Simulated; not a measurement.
# Rh2Bi2, PBE: a self-consistent calculation at fixed positions

Program: an electronic-structure code (development build), plane waves with its own PAW datasets. The cell is strained, with displaced atoms. It was generated, and needn't be a real material.

## Input

Lengths are in Å, energies in eV and positions fractional. Keys for the starting density, mixing and convergence are left out.

```yaml
crystal:
  lattice:
    - [3.906484, -0.099261, 0.058758]
    - [-2.039205, 3.507596, 0.028928]
    - [0.081277, 0.093129, 5.581337]
  atoms:
    - { symbol: Rh, position: [0.015044, 0.993383, 0.982097] }
    - { symbol: Rh, position: [0.963661, 0.017231, 0.537585] }
    - { symbol: Bi, position: [0.301213, 0.61567, 0.276967] }
    - { symbol: Bi, position: [0.66568, 0.326868, 0.746037] }
kpoints:
  mp_grid: { grid: [5, 5, 3], shift: [0.5, 0.5, 0.5] }
magnetization:
  spin_polarized: false
scf:
  occupations: { method: cold, width: 0.2927 }
  lower_state_search: "off"
hamiltonian:
  pseudopotentials: { kind: paw }
  xc: pbe
basis:
  ecutwfc: 420
```

## Result

- Free energy: -37597.5845 eV per cell, -9399.3961 eV per atom (its zero depends on the PAW datasets)
- Energy extrapolated to zero smearing: -37597.5841 eV per cell
- Valence electrons: 64
- k-points at the start of the run: 38
- Spin: not polarised

Electrons near each atom are the smooth valence density's integral over a sphere (radii in Å: Rh 1.40, Bi 1.40). The spheres may overlap, only waves up to 11 Å⁻¹ are summed, and the values aren't ionic charges.

| Atom | Electrons |
|---|---|
| Rh 1 | 16.60 |
| Rh 2 | 16.86 |
| Bi 3 | 13.05 |
| Bi 4 | 13.30 |

Long-wave Fourier components of the smooth valence density, as its integral over the cell times exp(-iG·r), in electrons:

| h k l | d, Å | Re | Im |
|---|---|---|---|
| 0 0 1 | 5.577 | -2.01 | 5.30 |
| 1 -1 0 | 3.474 | 14.8 | 3.00 |
| 0 1 0 | 3.453 | 12.9 | -2.82 |
| 1 0 0 | 3.325 | 15.7 | 0.77 |
| 0 1 1 | 2.983 | 13.6 | 6.72 |
| 1 -1 1 | 2.962 | 14.3 | -3.48 |
| 1 -1 -1 | 2.935 | -11.5 | -8.35 |
| 1 0 1 | 2.912 | -13.2 | -0.16 |
| 0 1 -1 | 2.891 | -10.5 | -4.79 |
| 1 0 -1 | 2.803 | 14.4 | -4.26 |
| 0 0 2 | 2.788 | 4.78 | -0.28 |
| 0 1 2 | 2.207 | 18.6 | -2.05 |
| 1 -1 2 | 2.185 | 18.0 | -0.92 |
| 1 0 2 | 2.183 | 20.9 | -1.11 |

This state isn't known to be the ground state.
